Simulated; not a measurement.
# Nd2Bi2, PBE with spin-orbit coupling: a self-consistent calculation at fixed positions

Program: an electronic-structure code (development build), plane waves with its own PAW datasets. The cell matches entry 9008686 of the Crystallography Open Database, at 1.014 times its volume per atom.

## Input

Lengths are in Å, energies in eV and positions fractional. Keys for the starting density, mixing and convergence are left out.

```yaml
crystal:
  lattice:
    - [3.22727366, 6.45454731, 3.22727366]
    - [3.22727366, 0.0, 3.22727366]
    - [-3.22727366, 0.0, 3.22727366]
  atoms:
    - { symbol: Nd, position: [0.0, 0.0, 0.0], spin: 3, spin_axis: [-0.70711, 0.0, 0.70711] }
    - { symbol: Nd, position: [0.5, 0.0, 0.5], spin: -3, spin_axis: [-0.70711, 0.0, 0.70711] }
    - { symbol: Bi, position: [0.0, 0.5, 0.5] }
    - { symbol: Bi, position: [0.5, 0.5, 0.0] }
kpoints:
  mp_grid: { grid: [3, 5, 4], shift: [0.5, 0.5, 0.0] }
magnetization:
  noncollinear: true
  spin_orbit: true
scf:
  occupations: { method: fermi_dirac, width: 0.0745 }
hamiltonian:
  pseudopotentials: { kind: paw_fr }
  xc: pbe
basis:
  ecutwfc: 420
```

## Result

- Free energy: -39556.8236 eV per cell, -9889.2059 eV per atom (its zero depends on the PAW datasets)
- Energy extrapolated to zero smearing: -39556.7706 eV per cell
- Valence electrons: 58
- k-points at the start of the run: 24
- Spin: spinor wavefunctions
- Total spin moment of the cell: about (0.0, 0.0, 0.0) μB

Electrons near each atom are the smooth valence density's integral over a sphere (radii in Å: Nd 1.40, Bi 1.40). The spheres may overlap, only waves up to 11 Å⁻¹ are summed, and the values aren't ionic charges. The spin moments are the program's own, under a smooth weight round each atom that overlaps its neighbours', so an atom can show some of a neighbour's spin and they needn't add up to the total.

| Atom | Electrons | Spin moment (x, y, z), μB |
|---|---|---|
| Nd 1 | 11.51 | -2.07, 0.00, 2.07 |
| Nd 2 | 11.51 | 2.07, 0.00, -2.07 |
| Bi 3 | 13.09 | 0.01, 0.00, -0.01 |
| Bi 4 | 13.09 | -0.01, 0.00, 0.01 |

Long-wave Fourier components of the smooth valence density, as its integral over the cell times exp(-iG·r), in electrons:

| h k l | d, Å | Re | Im |
|---|---|---|---|
| 0 1 0 | 3.727 | -3.05 | 0.00 |
| 1 0 -1 | 3.727 | -3.06 | 0.00 |
| 2 1 0 | 3.727 | -3.05 | 0.00 |
| 1 0 1 | 3.727 | -3.06 | 0.00 |
| 1 1 1 | 3.227 | 31.4 | 0.00 |
| 1 1 -1 | 3.227 | 31.4 | 0.00 |
| 2 0 0 | 3.227 | 31.4 | 0.00 |
| 2 2 0 | 2.282 | 19.5 | 0.00 |
| 0 0 2 | 2.282 | 19.6 | 0.00 |
| 1 -1 1 | 2.282 | 19.5 | 0.00 |
| 1 -1 -1 | 2.282 | 19.5 | 0.00 |
| 3 1 1 | 2.282 | 19.6 | 0.00 |
| 3 1 -1 | 2.282 | 19.6 | 0.00 |
| 0 1 2 | 1.946 | -2.03 | 0.00 |

This state isn't known to be the ground state. An open f shell has many self-consistent states, and a run often ends in a higher one.
